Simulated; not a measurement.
# O8K4Pd2Li2, r2SCAN: a self-consistent calculation at fixed positions

Program: an electronic-structure code (development build), plane waves with its own PAW datasets. The cell is a known structure type with other elements put in, at an estimated volume. It was generated, and needn't be a real material.

## Input

Lengths are in Å, energies in eV and positions fractional. Keys for the starting density, mixing and convergence are left out.

```yaml
crystal:
  lattice:
    - [5.600728, 0.0, 0.0]
    - [2.800364, -5.744409, 0.0]
    - [0.0, 0.0, -7.697715]
  atoms:
    - { symbol: O, position: [0.3648, 0.2704, 0.3687] }
    - { symbol: O, position: [0.6352, 0.7296, 0.8687] }
    - { symbol: K, position: [0.3953, 0.2094, 0.0] }
    - { symbol: K, position: [0.6047, 0.7906, 0.5] }
    - { symbol: O, position: [0.1687, 0.6626, 0.5136] }
    - { symbol: O, position: [0.8313, 0.3374, 0.0136] }
    - { symbol: Pd, position: [0.3031, 0.3938, 0.5543] }
    - { symbol: Pd, position: [0.6969, 0.6062, 0.0543] }
    - { symbol: Li, position: [0.7932, 0.4136, 0.7661] }
    - { symbol: Li, position: [0.2068, 0.5864, 0.2661] }
    - { symbol: O, position: [0.1039, 0.3212, 0.6587] }
    - { symbol: O, position: [0.8961, 0.6788, 0.1587] }
    - { symbol: O, position: [0.5749, 0.3212, 0.6587] }
    - { symbol: O, position: [0.4251, 0.6788, 0.1587] }
    - { symbol: K, position: [0.9357, 0.1286, 0.3484] }
    - { symbol: K, position: [0.0643, 0.8714, 0.8484] }
kpoints:
  mp_grid: { grid: [4, 3, 3], shift: [0.0, 0.5, 0.5] }
magnetization:
  spin_polarized: false
scf:
  occupations: { method: fermi_dirac }
  lower_state_search: "off"
hamiltonian:
  pseudopotentials: { kind: paw }
  xc: r2scan
basis:
  ecutwfc: 500
```

## Result

- Free energy: -25080.0290 eV per cell, -1567.5018 eV per atom (its zero depends on the PAW datasets)
- Energy extrapolated to zero smearing: -25079.8716 eV per cell
- Valence electrons: 126
- k-points at the start of the run: 14
- Spin: not polarised

Electrons near each atom are the smooth valence density's integral over a sphere (radii in Å: O 0.95, K 1.40, Pd 1.40, Li 1.40). The spheres may overlap, only waves up to 11 Å⁻¹ are summed, and the values aren't ionic charges.

| Atom | Electrons |
|---|---|
| O 1 | 6.00 |
| O 2 | 6.00 |
| K 3 | 7.84 |
| K 4 | 7.84 |
| O 5 | 6.05 |
| O 6 | 6.05 |
| Pd 7 | 21.56 |
| Pd 8 | 21.56 |
| Li 9 | 4.49 |
| Li 10 | 4.49 |
| O 11 | 6.00 |
| O 12 | 6.00 |
| O 13 | 6.00 |
| O 14 | 6.00 |
| K 15 | 7.84 |
| K 16 | 7.84 |

Long-wave Fourier components of the smooth valence density, as its integral over the cell times exp(-iG·r), in electrons:

| h k l | d, Å | Re | Im |
|---|---|---|---|
| 0 1 0 | 5.744 | -31.8 | 0.00 |
| 1 0 0 | 5.034 | -9.57 | 0.00 |
| 1 1 0 | 5.034 | -9.57 | 0.00 |
| 0 1 1 | 4.604 | 8.23 | 17.8 |
| 0 1 -1 | 4.604 | -8.23 | 17.8 |
| 1 0 1 | 4.213 | 4.76 | 29.8 |
| 1 0 -1 | 4.213 | -4.76 | 29.8 |
| 1 1 1 | 4.213 | -4.76 | -29.8 |
| 1 1 -1 | 4.213 | 4.76 | -29.8 |
| 0 0 2 | 3.849 | 25.2 | -14.6 |
| 0 1 2 | 3.197 | -12.2 | 25.2 |
| 0 1 -2 | 3.197 | -12.2 | -25.2 |
| 1 2 0 | 3.161 | 24.8 | 0.00 |
| 1 -1 0 | 3.161 | 24.8 | 0.00 |

This state isn't known to be the ground state.
